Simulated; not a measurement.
# P, a composed functional: a self-consistent calculation at fixed positions

Program: an electronic-structure code (development build), plane waves with its own PAW datasets. The system is an isolated atom, molecule or cluster in a periodic box.

## Input

Lengths are in Å, energies in eV and positions fractional. Keys for the starting density, mixing and convergence are left out.

```yaml
crystal:
  lattice:
    - [8.281594, 0.0, 0.0]
    - [0.0, 8.281594, 0.0]
    - [0.0, 0.0, 8.281594]
  atoms:
    - { symbol: P, position: [0.5, 0.5, 0.5], spin: 2.0 }
kpoints:
  mp_grid: { grid: [1, 1, 1], shift: [0.0, 0.0, 0.0] }
magnetization:
  spin_polarized: true
scf:
  occupations: { method: fermi_dirac }
hamiltonian:
  pseudopotentials: { kind: paw }
  xc: { exchange: { rpw86: 0.47, rpbe: 0.53 }, correlation: lyp }
basis:
  ecutwfc: 420
total_charge: 1
```

## Result

- Free energy: -754.2505 eV per cell, -754.2505 eV per atom (its zero depends on the PAW datasets)
- Energy extrapolated to zero smearing: -754.1550 eV per cell
- Valence electrons: 4
- k-points at the start of the run: 1
- Spin: collinear
- Total spin moment of the cell: about 2.0 μB

Electrons near each atom are the smooth valence density's integral over a sphere (radii in Å: P 1.39). The spheres may overlap, only waves up to 11 Å⁻¹ are summed, and the values aren't ionic charges. The spin moments are the program's own, from other spheres that don't overlap.

| Atom | Electrons | Spin moment, μB |
|---|---|---|
| P 1 | 3.26 | 2.00 |

Long-wave Fourier components of the smooth valence density, as its integral over the cell times exp(-iG·r), in electrons:

| h k l | d, Å | Re | Im |
|---|---|---|---|
| 0 0 1 | 8.282 | -3.53 | 0.00 |
| 0 1 0 | 8.282 | -3.53 | 0.00 |
| 1 0 0 | 8.282 | -3.53 | 0.00 |
| 0 1 1 | 5.856 | 3.12 | 0.00 |
| 0 1 -1 | 5.856 | 3.12 | 0.00 |
| 1 0 1 | 5.856 | 3.12 | 0.00 |
| 1 0 -1 | 5.856 | 3.12 | 0.00 |
| 1 1 0 | 5.856 | 3.12 | 0.00 |
| 1 -1 0 | 5.856 | 3.12 | 0.00 |
| 1 1 1 | 4.781 | -2.76 | 0.00 |
| 1 1 -1 | 4.781 | -2.76 | 0.00 |
| 1 -1 1 | 4.781 | -2.76 | 0.00 |
| 1 -1 -1 | 4.781 | -2.76 | 0.00 |
| 0 0 2 | 4.141 | 2.44 | 0.00 |

This state isn't known to be the ground state.
